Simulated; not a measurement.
# RbHgPCl2, a composed functional: a self-consistent calculation at fixed positions

Program: an electronic-structure code (development build), plane waves with its own PAW datasets. The cell is a crystal's, with a point defect. It was generated, and needn't be a real material.

## Input

Lengths are in Å, energies in eV and positions fractional. Keys for the starting density, mixing and convergence are left out.

```yaml
crystal:
  lattice:
    - [5.144996, 0.017813, -0.050066]
    - [0.017813, 5.263991, -0.020901]
    - [-0.050066, -0.020901, 5.278501]
  atoms:
    - { symbol: Rb, position: [0.001654, 0.014662, 0.006308] }
    - { symbol: Hg, position: [0.506299, 0.498365, 0.505283] }
    - { symbol: P, position: [0.010847, 0.503546, 0.505104] }
    - { symbol: Cl, position: [0.506433, 0.001053, 0.506228] }
    - { symbol: Cl, position: [0.501872, 0.504873, 0.999696] }
kpoints:
  mp_grid: { grid: [4, 4, 4], shift: [0.0, 0.5, 0.0] }
magnetization:
  spin_polarized: false
scf:
  occupations: { method: fermi_dirac }
  lower_state_search: "off"
hamiltonian:
  pseudopotentials: { kind: paw }
  xc:
    exchange: { pbe: { weight: 1.0, kappa: 1.047, mu: 0.1663 } }
    correlation: pbe
basis:
  ecutwfc: 420
```

## Result

- Free energy: -19853.5146 eV per cell, -3970.7029 eV per atom (its zero depends on the PAW datasets)
- Energy extrapolated to zero smearing: -19853.4070 eV per cell
- Valence electrons: 48
- k-points at the start of the run: 32
- Spin: not polarised

Electrons near each atom are the smooth valence density's integral over a sphere (radii in Å: Rb 1.40, Hg 1.40, P 1.39, Cl 1.28). The spheres may overlap, only waves up to 11 Å⁻¹ are summed, and the values aren't ionic charges.

| Atom | Electrons |
|---|---|
| Rb 1 | 7.44 |
| Hg 2 | 18.59 |
| P 3 | 4.12 |
| Cl 4 | 6.18 |
| Cl 5 | 6.18 |

Long-wave Fourier components of the smooth valence density, as its integral over the cell times exp(-iG·r), in electrons:

| h k l | d, Å | Re | Im |
|---|---|---|---|
| 0 0 1 | 5.278 | -13.7 | 0.64 |
| 0 1 0 | 5.264 | -13.8 | -0.57 |
| 1 0 0 | 5.144 | -17.8 | 0.64 |
| 0 1 -1 | 3.742 | 13.2 | 0.38 |
| 1 0 -1 | 3.720 | 17.1 | 0.21 |
| 0 1 1 | 3.712 | 13.1 | -0.82 |
| 1 1 0 | 3.692 | 17.0 | -0.70 |
| 1 -1 0 | 3.667 | 17.0 | 0.06 |
| 1 0 1 | 3.649 | 16.9 | -1.35 |
| 1 1 -1 | 3.053 | 0.56 | -0.61 |
| 1 -1 -1 | 3.023 | 0.45 | 0.77 |
| 1 -1 1 | 3.000 | 0.45 | 0.89 |
| 1 1 1 | 2.998 | 0.36 | -0.47 |
| 0 0 2 | 2.639 | 21.4 | -1.29 |

This state isn't known to be the ground state.
